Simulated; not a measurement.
# Hg4Be8, a composed functional: a self-consistent calculation at fixed positions

Program: an electronic-structure code (development build), plane waves with its own PAW datasets. The cell is a known structure type with other elements put in, then strained and with its atoms displaced. It was generated, and needn't be a real material.

## Input

Lengths are in Å, energies in eV and positions fractional. Keys for the starting density, mixing and convergence are left out.

```yaml
crystal:
  lattice:
    - [3.486801, 0.040375, -0.106091]
    - [0.118884, 10.855938, -0.086614]
    - [-0.146271, -0.040556, 4.679948]
  atoms:
    - { symbol: Hg, position: [0.054376, 0.127451, 0.252637] }
    - { symbol: Hg, position: [0.955864, 0.871537, 0.744455] }
    - { symbol: Hg, position: [0.556355, 0.371149, 0.748517] }
    - { symbol: Hg, position: [0.446944, 0.627452, 0.254007] }
    - { symbol: Be, position: [0.405551, 0.252014, 0.24851] }
    - { symbol: Be, position: [0.592583, 0.742196, 0.746517] }
    - { symbol: Be, position: [0.895882, 0.245286, 0.75137] }
    - { symbol: Be, position: [0.09485, 0.752891, 0.249173] }
    - { symbol: Be, position: [0.809508, 0.497039, 0.244821] }
    - { symbol: Be, position: [0.187566, 0.502476, 0.748881] }
    - { symbol: Be, position: [0.316623, 0.003707, 0.744789] }
    - { symbol: Be, position: [0.704235, 0.994716, 0.264043] }
kpoints:
  mp_grid: { grid: [5, 2, 4], shift: [0.5, 0.5, 0.0] }
magnetization:
  spin_polarized: false
scf:
  occupations: { method: fermi_dirac, width: 0.0111 }
  lower_state_search: "off"
hamiltonian:
  pseudopotentials: { kind: paw }
  xc: { exchange: r2scan, correlation: pbesol }
basis:
  ecutwfc: 500
```

## Result

- Free energy: -56096.0455 eV per cell, -4674.6705 eV per atom (its zero depends on the PAW datasets)
- Energy extrapolated to zero smearing: -56096.0450 eV per cell
- Valence electrons: 96
- k-points at the start of the run: 20
- Spin: not polarised

Electrons near each atom are the smooth valence density's integral over a sphere (radii in Å: Hg 1.40, Be 1.31). The spheres may overlap, only waves up to 11 Å⁻¹ are summed, and the values aren't ionic charges.

| Atom | Electrons |
|---|---|
| Hg 1 | 19.20 |
| Hg 2 | 19.17 |
| Hg 3 | 19.23 |
| Hg 4 | 19.24 |
| Be 5 | 2.67 |
| Be 6 | 2.38 |
| Be 7 | 2.99 |
| Be 8 | 2.85 |
| Be 9 | 2.48 |
| Be 10 | 2.39 |
| Be 11 | 2.28 |
| Be 12 | 2.35 |

Long-wave Fourier components of the smooth valence density, as its integral over the cell times exp(-iG·r), in electrons:

| h k l | d, Å | Re | Im |
|---|---|---|---|
| 0 1 0 | 10.853 | 0.02 | -0.02 |
| 0 2 0 | 5.426 | -2.67 | -0.10 |
| 0 0 1 | 4.673 | -1.52 | 0.00 |
| 0 1 -1 | 4.316 | -0.40 | -0.42 |
| 0 1 1 | 4.268 | -0.28 | -0.43 |
| 0 3 0 | 3.618 | 0.08 | 0.12 |
| 0 2 -1 | 3.569 | 56.7 | 0.39 |
| 0 2 1 | 3.514 | -56.2 | -0.45 |
| 1 0 0 | 3.481 | 0.34 | -0.52 |
| 1 1 0 | 3.336 | 35.5 | -0.46 |
| 1 -1 0 | 3.294 | 33.8 | -1.00 |
| 1 2 0 | 2.959 | -15.7 | 0.26 |
| 1 -2 0 | 2.901 | 15.6 | -0.44 |
| 0 3 -1 | 2.882 | 0.11 | -0.37 |

This state isn't known to be the ground state.
